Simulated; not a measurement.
# Cu5Tb, PBE: a self-consistent calculation at fixed positions

Program: an electronic-structure code (development build), plane waves with its own PAW datasets. The cell is strained, with displaced atoms. It was generated, and needn't be a real material.

## Input

Lengths are in Å, energies in eV and positions fractional. Keys for the starting density, mixing and convergence are left out.

```yaml
crystal:
  lattice:
    - [5.013788, 0.051417, 0.092803]
    - [-2.462366, 4.265172, -0.020331]
    - [0.07546, 0.024478, 3.861579]
  atoms:
    - { symbol: Cu, position: [0.513979, 0.994768, 0.493717] }
    - { symbol: Cu, position: [0.485064, 0.49817, 0.50284] }
    - { symbol: Cu, position: [0.023151, 0.509446, 0.479704] }
    - { symbol: Tb, position: [0.006154, 0.021514, 0.996542] }
    - { symbol: Cu, position: [0.354751, 0.704938, 0.003593] }
    - { symbol: Cu, position: [0.662528, 0.3457, 0.001] }
kpoints:
  mp_grid: { grid: [4, 4, 5], shift: [0.0, 0.5, 0.0] }
magnetization:
  spin_polarized: false
scf:
  occupations: { method: fermi_dirac }
  lower_state_search: "off"
hamiltonian:
  pseudopotentials: { kind: paw }
  xc: pbe
basis:
  ecutwfc: 420
```

## Result

- Free energy: -43065.0370 eV per cell, -7177.5062 eV per atom (its zero depends on the PAW datasets)
- Energy extrapolated to zero smearing: -43064.5809 eV per cell
- Valence electrons: 114
- k-points at the start of the run: 40
- Spin: not polarised

Electrons near each atom are the smooth valence density's integral over a sphere (radii in Å: Cu 1.40, Tb 1.40). The spheres may overlap, only waves up to 11 Å⁻¹ are summed, and the values aren't ionic charges.

| Atom | Electrons |
|---|---|
| Cu 1 | 18.97 |
| Cu 2 | 18.92 |
| Cu 3 | 18.90 |
| Tb 4 | 16.92 |
| Cu 5 | 19.00 |
| Cu 6 | 18.87 |

Long-wave Fourier components of the smooth valence density, as its integral over the cell times exp(-iG·r), in electrons:

| h k l | d, Å | Re | Im |
|---|---|---|---|
| 1 0 0 | 4.365 | -20.9 | -2.05 |
| 0 1 0 | 4.290 | -16.1 | 1.61 |
| 1 -1 0 | 4.289 | -18.5 | 4.45 |
| 0 0 1 | 3.859 | -2.10 | -2.56 |
| 1 0 1 | 2.949 | 9.33 | 1.61 |
| 1 -1 1 | 2.907 | 11.5 | -1.44 |
| 0 1 1 | 2.886 | 13.7 | 0.65 |
| 0 1 -1 | 2.852 | 12.8 | -2.10 |
| 1 0 -1 | 2.837 | 9.76 | 3.58 |
| 1 -1 -1 | 2.832 | 10.6 | -7.59 |
| 1 1 0 | 2.506 | 22.3 | -2.44 |
| 2 -1 0 | 2.505 | 23.3 | -0.11 |
| 1 -2 0 | 2.462 | 21.8 | 9.79 |
| 2 0 0 | 2.183 | 35.4 | -3.06 |

This state isn't known to be the ground state.
